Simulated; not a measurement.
# Mn2Ge2Au2, a composed functional: a self-consistent calculation at fixed positions

Program: an electronic-structure code (development build), plane waves with its own PAW datasets. The cell is a known structure type with other elements put in, at an estimated volume. It was generated, and needn't be a real material.

## Input

Lengths are in Å, energies in eV and positions fractional. Keys for the starting density, mixing and convergence are left out.

```yaml
crystal:
  lattice:
    - [4.081857, 0.0, 0.0]
    - [0.0, 4.081857, 0.0]
    - [0.0, 0.0, 6.736607]
  atoms:
    - { symbol: Mn, position: [0.75, 0.25, 0.5] }
    - { symbol: Mn, position: [0.25, 0.75, 0.5] }
    - { symbol: Ge, position: [0.25, 0.25, 0.7483] }
    - { symbol: Ge, position: [0.75, 0.75, 0.2517] }
    - { symbol: Au, position: [0.25, 0.25, 0.1623] }
    - { symbol: Au, position: [0.75, 0.75, 0.8377] }
kpoints:
  mp_grid: { grid: [5, 5, 3], shift: [0.0, 0.0, 0.5] }
magnetization:
  spin_polarized: false
scf:
  occupations: { method: cold, width: 0.0298 }
  lower_state_search: "off"
hamiltonian:
  pseudopotentials: { kind: paw }
  xc:
    exchange: { pbe: { weight: 1.0, kappa: 1.243, mu: 0.174 } }
    correlation: pbe
basis:
  ecutwfc: 420
```

## Result

- Free energy: -42483.3550 eV per cell, -7080.5592 eV per atom (its zero depends on the PAW datasets)
- Energy extrapolated to zero smearing: -42483.3545 eV per cell
- Valence electrons: 96
- k-points at the start of the run: 12
- Spin: not polarised

Electrons near each atom are the smooth valence density's integral over a sphere (radii in Å: Mn 1.40, Ge 1.40, Au 1.40). The spheres may overlap, only waves up to 11 Å⁻¹ are summed, and the values aren't ionic charges.

| Atom | Electrons |
|---|---|
| Mn 1 | 14.27 |
| Mn 2 | 14.27 |
| Ge 3 | 12.82 |
| Ge 4 | 12.82 |
| Au 5 | 17.65 |
| Au 6 | 17.65 |

Long-wave Fourier components of the smooth valence density, as its integral over the cell times exp(-iG·r), in electrons:

| h k l | d, Å | Re | Im |
|---|---|---|---|
| 0 0 1 | 6.737 | -9.93 | 0.00 |
| 0 1 1 | 3.491 | -1.60 | 0.00 |
| 0 1 -1 | 3.491 | 1.60 | 0.00 |
| 1 0 1 | 3.491 | -1.60 | 0.00 |
| 1 0 -1 | 3.491 | 1.60 | 0.00 |
| 0 0 2 | 3.368 | -9.84 | 0.00 |
| 1 1 0 | 2.886 | -21.2 | 0.00 |
| 1 -1 0 | 2.886 | 21.2 | 0.00 |
| 1 1 1 | 2.653 | -29.7 | 0.00 |
| 1 1 -1 | 2.653 | -29.7 | 0.00 |
| 1 -1 1 | 2.653 | 29.7 | 0.00 |
| 1 -1 -1 | 2.653 | 29.7 | 0.00 |
| 0 1 2 | 2.598 | -18.5 | 0.00 |
| 0 1 -2 | 2.598 | 18.5 | 0.00 |

This state isn't known to be the ground state.
